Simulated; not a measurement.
# SnGa2Sb2S6, PBEsol: a self-consistent calculation at fixed positions

Program: an electronic-structure code (development build), plane waves with its own PAW datasets. The cell is a known structure type with other elements put in, then strained and with its atoms displaced. It was generated, and needn't be a real material.

## Input

Lengths are in Å, energies in eV and positions fractional. Keys for the starting density, mixing and convergence are left out.

```yaml
crystal:
  lattice:
    - [6.37444, -0.013515, -0.000325]
    - [-3.198925, 5.522289, -0.00332]
    - [-0.000349, -0.004313, 6.864704]
  atoms:
    - { symbol: Sn, position: [0.991512, 0.992158, 0.995488] }
    - { symbol: Ga, position: [0.333528, 0.673373, 0.401321] }
    - { symbol: Ga, position: [0.666092, 0.320346, 0.61486] }
    - { symbol: Sb, position: [0.331621, 0.655505, 0.923489] }
    - { symbol: Sb, position: [0.665267, 0.33094, 0.072349] }
    - { symbol: S, position: [0.207051, 0.327702, 0.75715] }
    - { symbol: S, position: [0.659571, 0.863409, 0.76283] }
    - { symbol: S, position: [0.123415, 0.796546, 0.772855] }
    - { symbol: S, position: [0.799458, 0.674933, 0.234285] }
    - { symbol: S, position: [0.339226, 0.136898, 0.239965] }
    - { symbol: S, position: [0.864041, 0.189751, 0.235595] }
kpoints:
  mp_grid: { grid: [3, 3, 3], shift: [0.0, 0.0, 0.0] }
magnetization:
  spin_polarized: false
scf:
  occupations: { method: tetrahedron }
  lower_state_search: "off"
hamiltonian:
  pseudopotentials: { kind: paw }
  xc: pbesol
basis:
  ecutwfc: 420
```

## Result

- Free energy: -31560.0760 eV per cell, -2869.0978 eV per atom (its zero depends on the PAW datasets)
- Valence electrons: 106
- k-points at the start of the run: 14
- Spin: not polarised

Electrons near each atom are the smooth valence density's integral over a sphere (radii in Å: Sn 1.40, Ga 1.40, Sb 1.40, S 1.32). The spheres may overlap, only waves up to 11 Å⁻¹ are summed, and the values aren't ionic charges.

| Atom | Electrons |
|---|---|
| Sn 1 | 12.58 |
| Ga 2 | 11.49 |
| Ga 3 | 11.51 |
| Sb 4 | 13.84 |
| Sb 5 | 13.78 |
| S 6 | 5.57 |
| S 7 | 5.63 |
| S 8 | 5.57 |
| S 9 | 5.54 |
| S 10 | 5.57 |
| S 11 | 5.53 |

Long-wave Fourier components of the smooth valence density, as its integral over the cell times exp(-iG·r), in electrons:

| h k l | d, Å | Re | Im |
|---|---|---|---|
| 0 0 1 | 6.865 | 20.0 | 1.54 |
| 1 -1 0 | 5.529 | -7.66 | 0.59 |
| 0 1 0 | 5.516 | -6.71 | -0.03 |
| 1 0 0 | 5.509 | -8.18 | 0.65 |
| 1 -1 1 | 4.307 | 5.93 | -0.94 |
| 1 -1 -1 | 4.305 | 14.0 | -0.56 |
| 0 1 -1 | 4.302 | 10.9 | 0.72 |
| 1 0 -1 | 4.298 | 5.07 | 1.42 |
| 0 1 1 | 4.297 | 4.32 | -0.78 |
| 1 0 1 | 4.295 | 13.1 | 1.13 |
| 0 0 2 | 3.432 | 5.91 | 0.44 |
| 1 -2 0 | 3.191 | 39.4 | -2.18 |
| 2 -1 0 | 3.187 | 39.4 | -0.69 |
| 1 1 0 | 3.179 | 39.2 | 2.82 |

This state isn't known to be the ground state.
